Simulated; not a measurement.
# Ti4C2S2, PBE +U: a self-consistent calculation at fixed positions

Program: an electronic-structure code (development build), plane waves with its own PAW datasets. The cell is strained, with displaced atoms. It was generated, and needn't be a real material.

## Input

Lengths are in Å, energies in eV and positions fractional. Keys for the starting density, mixing and convergence are left out.

```yaml
crystal:
  lattice:
    - [1.601752, 2.810292, 0.066993]
    - [-1.682478, 2.856899, 0.107654]
    - [-0.14187, 0.351813, 11.761251]
  atoms:
    - { symbol: Ti, position: [0.327233, 0.334943, 0.098939], spin: 1.0 }
    - { symbol: Ti, position: [0.690991, 0.641021, 0.601418], spin: 1.0 }
    - { symbol: Ti, position: [0.321404, 0.325756, 0.399639], spin: 1.0 }
    - { symbol: Ti, position: [0.666157, 0.681401, 0.900966], spin: 1.0 }
    - { symbol: C, position: [0.984552, 0.987682, 0.00249], spin: 0.0 }
    - { symbol: C, position: [0.012489, 0.979419, 0.501505], spin: 0.0 }
    - { symbol: S, position: [0.665614, 0.663468, 0.25078], spin: 0.0 }
    - { symbol: S, position: [0.34148, 0.319158, 0.750196], spin: 0.0 }
kpoints:
  mp_grid: { grid: [6, 6, 2], shift: [0.5, 0.0, 0.5] }
magnetization:
  spin_polarized: true
scf:
  occupations: { method: fermi_dirac, width: 0.0931 }
hamiltonian:
  pseudopotentials: { kind: paw }
  xc: pbe
  hubbard:
    projectors: all-electron-ortho-atomic
    sites:
      - { species: Ti, l: d, u_eff: 6.63 }
      - { species: S, l: p, u_eff: 0.0 }
    v: [{ species: [Ti, S], l: [d, p], v: 1.42, r_cut: 2.984 }]
total_charge: 1
basis:
  ecutwfc: 420
```

## Result

- Free energy: -12305.9256 eV per cell, -1538.2407 eV per atom (its zero depends on the PAW datasets)
- Energy extrapolated to zero smearing: -12305.9076 eV per cell
- Valence electrons: 67
- k-points at the start of the run: 36
- Spin: collinear
- Total spin moment of the cell: about 3.0 μB

Electrons near each atom are the smooth valence density's integral over a sphere (radii in Å: Ti 1.40, C 1.06, S 1.32). The spheres may overlap, only waves up to 11 Å⁻¹ are summed, and the values aren't ionic charges. The spin moments are the program's own, from other spheres that don't overlap.

| Atom | Electrons | Spin moment, μB |
|---|---|---|
| Ti 1 | 10.91 | 0.68 |
| Ti 2 | 10.89 | 0.67 |
| Ti 3 | 10.86 | 0.66 |
| Ti 4 | 10.86 | 0.71 |
| C 5 | 3.89 | -0.23 |
| C 6 | 3.86 | -0.26 |
| S 7 | 5.49 | -0.07 |
| S 8 | 5.51 | -0.07 |

Long-wave Fourier components of the smooth valence density, as its integral over the cell times exp(-iG·r), in electrons:

| h k l | d, Å | Re | Im |
|---|---|---|---|
| 0 0 1 | 11.742 | 0.14 | 0.04 |
| 0 0 2 | 5.871 | 10.1 | -0.17 |
| 0 0 3 | 3.914 | 0.65 | -0.12 |
| 0 0 4 | 2.936 | -12.8 | -0.19 |
| 0 1 0 | 2.874 | -11.6 | -0.05 |
| 1 1 0 | 2.829 | -12.8 | 0.24 |
| 0 1 1 | 2.825 | -8.71 | 0.68 |
| 1 0 0 | 2.806 | -9.76 | 0.18 |
| 1 1 1 | 2.789 | 9.18 | 0.94 |
| 0 1 -1 | 2.759 | 10.5 | 0.92 |
| 1 0 1 | 2.736 | -11.1 | 0.16 |
| 1 0 -1 | 2.723 | 9.13 | 0.12 |
| 1 1 -1 | 2.713 | -9.33 | 0.80 |
| 0 1 2 | 2.635 | 1.53 | 1.88 |

This state isn't known to be the ground state.
